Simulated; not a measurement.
# Nb2, PBE: a self-consistent calculation at fixed positions

Program: an electronic-structure code (development build), plane waves with its own PAW datasets. The cell is disordered. It was generated, and needn't be a real material.

## Input

Lengths are in Å, energies in eV and positions fractional. Keys for the starting density, mixing and convergence are left out.

```yaml
crystal:
  lattice:
    - [3.117924, 0.234268, 0.028858]
    - [-0.443298, 3.490152, -0.392314]
    - [0.196434, -0.468609, 3.622786]
  atoms:
    - { symbol: Nb, position: [0.504024, 0.045676, 0.863522] }
    - { symbol: Nb, position: [0.007678, 0.631857, 0.282963] }
kpoints:
  mp_grid: { grid: [6, 5, 5], shift: [0.5, 0.0, 0.0] }
magnetization:
  spin_polarized: false
scf:
  occupations: { method: fermi_dirac }
  lower_state_search: "off"
hamiltonian:
  pseudopotentials: { kind: paw }
  xc: pbe
basis:
  ecutwfc: 420
```

## Result

- Free energy: -9103.6489 eV per cell, -4551.8245 eV per atom (its zero depends on the PAW datasets)
- Energy extrapolated to zero smearing: -9103.6051 eV per cell
- Valence electrons: 26
- k-points at the start of the run: 75
- Spin: not polarised

Electrons near each atom are the smooth valence density's integral over a sphere (radii in Å: Nb 1.40). The spheres may overlap, only waves up to 11 Å⁻¹ are summed, and the values aren't ionic charges.

| Atom | Electrons |
|---|---|
| Nb 1 | 11.49 |
| Nb 2 | 11.49 |

Long-wave Fourier components of the smooth valence density, as its integral over the cell times exp(-iG·r), in electrons:

| h k l | d, Å | Re | Im |
|---|---|---|---|
| 0 0 1 | 3.546 | 3.63 | -1.80 |
| 0 1 0 | 3.431 | 2.22 | 3.56 |
| 1 0 0 | 3.120 | -0.01 | -0.17 |
| 0 1 -1 | 2.829 | -1.07 | -11.0 |
| 1 0 1 | 2.392 | -4.64 | -8.56 |
| 1 -1 0 | 2.356 | -8.22 | -4.72 |
| 1 0 -1 | 2.295 | -3.71 | 8.24 |
| 1 1 0 | 2.263 | -7.29 | 4.93 |
| 0 1 1 | 2.214 | 7.48 | 4.62 |
| 1 -1 1 | 2.169 | -4.20 | -0.26 |
| 1 1 -1 | 2.030 | -3.81 | 0.52 |
| 1 1 1 | 1.806 | 0.09 | -0.16 |
| 1 -1 -1 | 1.806 | 0.02 | 0.03 |
| 0 0 2 | 1.773 | -3.00 | 3.95 |

This state isn't known to be the ground state.
